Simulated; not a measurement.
# CoGa2, PBE: a self-consistent calculation at fixed positions

Program: an electronic-structure code (development build), plane waves with its own PAW datasets. The cell is disordered. It was generated, and needn't be a real material.

## Input

Lengths are in Å, energies in eV and positions fractional. Keys for the starting density, mixing and convergence are left out.

```yaml
crystal:
  lattice:
    - [3.936076, -0.138784, -0.664703]
    - [-0.659959, 3.401325, -0.290975]
    - [0.497014, 0.298021, 4.100834]
  atoms:
    - { symbol: Co, position: [0.337922, 0.682105, 0.881801] }
    - { symbol: Ga, position: [0.847441, 0.824467, 0.499445] }
    - { symbol: Ga, position: [0.394255, 0.227017, 0.35493] }
kpoints:
  mp_grid: { grid: [5, 5, 4], shift: [0.5, 0.5, 0.0] }
magnetization:
  spin_polarized: false
scf:
  occupations: { method: cold, width: 0.0129 }
  lower_state_search: "off"
hamiltonian:
  pseudopotentials: { kind: paw }
  xc: pbe
basis:
  ecutwfc: 420
```

## Result

- Free energy: -12690.6657 eV per cell, -4230.2219 eV per atom (its zero depends on the PAW datasets)
- Energy extrapolated to zero smearing: -12690.6657 eV per cell
- Valence electrons: 43
- k-points at the start of the run: 51
- Spin: not polarised

Electrons near each atom are the smooth valence density's integral over a sphere (radii in Å: Co 1.39, Ga 1.40). The spheres may overlap, only waves up to 11 Å⁻¹ are summed, and the values aren't ionic charges.

| Atom | Electrons |
|---|---|
| Co 1 | 16.30 |
| Ga 2 | 12.05 |
| Ga 3 | 12.12 |

Long-wave Fourier components of the smooth valence density, as its integral over the cell times exp(-iG·r), in electrons:

| h k l | d, Å | Re | Im |
|---|---|---|---|
| 0 0 1 | 4.132 | -6.29 | 1.42 |
| 1 0 0 | 3.901 | -9.58 | -9.89 |
| 0 1 0 | 3.398 | 0.24 | 11.2 |
| 1 0 -1 | 2.922 | -8.42 | -12.8 |
| 1 -1 0 | 2.878 | 6.28 | 1.27 |
| 1 0 1 | 2.759 | -2.71 | -10.2 |
| 0 1 -1 | 2.687 | 5.76 | 9.77 |
| 0 1 1 | 2.567 | -21.5 | 1.11 |
| 1 -1 -1 | 2.365 | -3.13 | 19.2 |
| 1 -1 1 | 2.358 | -26.0 | 4.71 |
| 1 1 0 | 2.332 | 1.53 | 10.8 |
| 1 1 -1 | 2.091 | 9.04 | -21.0 |
| 0 0 2 | 2.066 | 6.19 | 16.7 |
| 1 1 1 | 1.976 | 17.8 | 0.48 |

This state isn't known to be the ground state.
